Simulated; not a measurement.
# Se4Ce2Rb2, PBE: a self-consistent calculation at fixed positions

Program: an electronic-structure code (development build), plane waves with its own PAW datasets. The cell is strained, with displaced atoms. It was generated, and needn't be a real material.

## Input

Lengths are in Å, energies in eV and positions fractional. Keys for the starting density, mixing and convergence are left out.

```yaml
crystal:
  lattice:
    - [6.520672, 3.92109, 0.129152]
    - [-2.089448, 3.775409, -0.18045]
    - [2.451783, 1.093162, 8.00977]
  atoms:
    - { symbol: Se, position: [0.312912, 0.49216, 0.678193] }
    - { symbol: Se, position: [0.772805, 0.009773, 0.703369] }
    - { symbol: Se, position: [0.230567, 0.019906, 0.263236] }
    - { symbol: Se, position: [0.704038, 0.418764, 0.301748] }
    - { symbol: Ce, position: [0.003521, 0.500528, 0.531596] }
    - { symbol: Ce, position: [0.508129, 0.957174, 0.497811] }
    - { symbol: Rb, position: [0.010637, 0.033906, 0.992948] }
    - { symbol: Rb, position: [0.480991, 0.542809, 0.975572] }
kpoints:
  mp_grid: { grid: [3, 4, 3], shift: [0.5, 0.5, 0.5] }
magnetization:
  spin_polarized: false
scf:
  occupations: { method: fermi_dirac }
  lower_state_search: "off"
hamiltonian:
  pseudopotentials: { kind: paw }
  xc: pbe
basis:
  ecutwfc: 420
```

## Result

- Free energy: -41574.2593 eV per cell, -5196.7824 eV per atom (its zero depends on the PAW datasets)
- Energy extrapolated to zero smearing: -41573.9463 eV per cell
- Valence electrons: 106
- k-points at the start of the run: 18
- Spin: not polarised

Electrons near each atom are the smooth valence density's integral over a sphere (radii in Å: Se 1.40, Ce 1.40, Rb 1.40). The spheres may overlap, only waves up to 11 Å⁻¹ are summed, and the values aren't ionic charges.

| Atom | Electrons |
|---|---|
| Se 1 | 15.20 |
| Se 2 | 15.14 |
| Se 3 | 15.01 |
| Se 4 | 15.10 |
| Ce 5 | 9.27 |
| Ce 6 | 9.36 |
| Rb 7 | 7.48 |
| Rb 8 | 7.50 |

Long-wave Fourier components of the smooth valence density, as its integral over the cell times exp(-iG·r), in electrons:

| h k l | d, Å | Re | Im |
|---|---|---|---|
| 0 0 1 | 7.942 | -21.7 | 1.96 |
| 1 0 0 | 7.166 | -6.06 | -0.67 |
| 1 0 1 | 6.515 | 0.58 | -2.93 |
| 1 0 -1 | 4.608 | 5.55 | -2.92 |
| 0 1 0 | 4.301 | 1.44 | -7.33 |
| 1 0 2 | 4.105 | -4.90 | -4.42 |
| 0 0 2 | 3.971 | -17.8 | -7.50 |
| 0 1 -1 | 3.921 | 10.9 | 4.44 |
| 1 1 0 | 3.791 | 13.8 | -0.69 |
| 2 0 1 | 3.774 | -11.3 | 3.78 |
| 0 1 1 | 3.657 | -1.67 | -1.92 |
| 1 -1 1 | 3.611 | -25.7 | 2.26 |
| 1 -1 0 | 3.593 | 4.89 | 4.10 |
| 2 0 0 | 3.583 | -20.4 | 2.14 |

This state isn't known to be the ground state.
